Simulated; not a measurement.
# Co2La, PBE: a self-consistent calculation at fixed positions

Program: an electronic-structure code (development build), plane waves with its own PAW datasets. The cell is a known structure type with other elements put in, at an estimated volume. It was generated, and needn't be a real material.

## Input

Lengths are in Å, energies in eV and positions fractional. Keys for the starting density, mixing and convergence are left out.

```yaml
crystal:
  lattice:
    - [0.0, 3.975058, 0.0]
    - [3.975058, 0.0, 0.0]
    - [1.987529, 1.987529, -4.631071]
  atoms:
    - { symbol: Co, position: [0.75, 0.25, 0.5] }
    - { symbol: Co, position: [0.25, 0.75, 0.5] }
    - { symbol: La, position: [0.0, 0.0, 0.0] }
kpoints:
  mp_grid: { grid: [5, 5, 4], shift: [0.0, 0.0, 0.0] }
magnetization:
  spin_polarized: false
scf:
  occupations: { method: fermi_dirac, width: 0.1166 }
  lower_state_search: "off"
hamiltonian:
  pseudopotentials: { kind: paw }
  xc: pbe
basis:
  ecutwfc: 420
```

## Result

- Free energy: -16500.2842 eV per cell, -5500.0947 eV per atom (its zero depends on the PAW datasets)
- Energy extrapolated to zero smearing: -16500.1009 eV per cell
- Valence electrons: 45
- k-points at the start of the run: 33
- Spin: not polarised

Electrons near each atom are the smooth valence density's integral over a sphere (radii in Å: Co 1.39, La 1.40). The spheres may overlap, only waves up to 11 Å⁻¹ are summed, and the values aren't ionic charges.

| Atom | Electrons |
|---|---|
| Co 1 | 16.24 |
| Co 2 | 16.24 |
| La 3 | 8.27 |

Long-wave Fourier components of the smooth valence density, as its integral over the cell times exp(-iG·r), in electrons:

| h k l | d, Å | Re | Im |
|---|---|---|---|
| 0 0 1 | 4.631 | -22.9 | 0.00 |
| 0 1 0 | 3.653 | 5.33 | 0.00 |
| 0 1 1 | 3.653 | 5.33 | 0.00 |
| 1 0 0 | 3.653 | 5.33 | 0.00 |
| 1 0 1 | 3.653 | 5.33 | 0.00 |
| 1 1 1 | 2.811 | -20.6 | 0.00 |
| 1 -1 0 | 2.811 | -20.6 | 0.00 |
| 0 1 2 | 2.438 | 2.63 | 0.00 |
| 0 1 -1 | 2.438 | 2.63 | 0.00 |
| 1 0 2 | 2.438 | 2.63 | 0.00 |
| 1 0 -1 | 2.438 | 2.63 | 0.00 |
| 1 1 0 | 2.403 | 24.6 | 0.00 |
| 1 1 2 | 2.403 | 24.6 | 0.00 |
| 1 -1 1 | 2.403 | 24.6 | 0.00 |

This state isn't known to be the ground state.
